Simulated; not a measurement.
# RbHgN3O6, r2SCAN: a self-consistent calculation at fixed positions

Program: an electronic-structure code (development build), plane waves with its own PAW datasets. The cell is a slab in vacuum. It was generated, and needn't be a real material.

## Input

Lengths are in Å, energies in eV and positions fractional. Keys for the starting density, mixing and convergence are left out.

```yaml
crystal:
  lattice:
    - [5.546003, 0.0, 0.0]
    - [0.161701, -5.183552, 0.0]
    - [0.0, 0.0, 21.32090301]
  atoms:
    - { symbol: Rb, position: [0.005903, 0.013583, 0.60033941] }
    - { symbol: Hg, position: [0.507473, 0.501171, 0.46743703] }
    - { symbol: "N", position: [0.491684, 0.010644, 0.4681613] }
    - { symbol: "N", position: [0.005135, 0.505222, 0.46865973] }
    - { symbol: "N", position: [0.50797, 0.509178, 0.60133021] }
    - { symbol: O, position: [0.239549, 0.998609, 0.46728213] }
    - { symbol: O, position: [0.764269, 0.006892, 0.46629999] }
    - { symbol: O, position: [0.008641, 0.5036, 0.39866979] }
    - { symbol: O, position: [0.01477, 0.510135, 0.53608657] }
    - { symbol: O, position: [0.510453, 0.262408, 0.59942477] }
    - { symbol: O, position: [0.510934, 0.774583, 0.59696725] }
kpoints:
  mp_grid: { grid: [3, 4, 1], shift: [0.0, 0.0, 0.0] }
magnetization:
  spin_polarized: false
scf:
  occupations: { method: cold, width: 0.083 }
  lower_state_search: "off"
hamiltonian:
  pseudopotentials: { kind: paw }
  xc: r2scan
efield:
  axis: 3
  dipole_correction: true
basis:
  ecutwfc: 500
```

## Result

- Free energy: -21645.1782 eV per cell, -1967.7435 eV per atom (its zero depends on the PAW datasets)
- Energy extrapolated to zero smearing: -21645.1748 eV per cell
- Valence electrons: 80
- k-points at the start of the run: 7
- Spin: not polarised

Electrons near each atom are the smooth valence density's integral over a sphere (radii in Å: Rb 1.40, Hg 1.40, N 1.02, O 0.95). The spheres may overlap, only waves up to 11 Å⁻¹ are summed, and the values aren't ionic charges.

| Atom | Electrons |
|---|---|
| Rb 1 | 7.45 |
| Hg 2 | 18.46 |
| N 3 | 4.88 |
| N 4 | 4.78 |
| N 5 | 5.45 |
| O 6 | 5.55 |
| O 7 | 5.42 |
| O 8 | 5.38 |
| O 9 | 5.55 |
| O 10 | 5.79 |
| O 11 | 5.60 |

Long-wave Fourier components of the smooth valence density, as the integral over the cell of the density times exp(-iG·r), in electrons:

| h k l | d, Å | Re | Im |
|---|---|---|---|
| 0 0 1 | 21.321 | -72.2 | 4.27 |
| 0 0 2 | 10.661 | 52.0 | -4.36 |
| 0 0 3 | 7.107 | -27.2 | -1.56 |
| 1 0 0 | 5.543 | -13.8 | 0.37 |
| 1 0 1 | 5.365 | 12.7 | -4.01 |
| 1 0 -1 | 5.365 | 13.3 | 3.42 |
| 0 0 4 | 5.330 | 6.20 | 12.1 |
| 0 1 0 | 5.184 | -14.0 | -0.07 |
| 0 1 1 | 5.037 | 13.3 | 4.67 |
| 0 1 -1 | 5.037 | 12.9 | -4.68 |
| 1 0 2 | 4.918 | -10.3 | 4.63 |
| 1 0 -2 | 4.918 | -11.1 | -4.43 |
| 0 1 2 | 4.662 | -10.9 | -7.09 |
| 0 1 -2 | 4.662 | -10.4 | 7.46 |

This state isn't known to be the ground state.
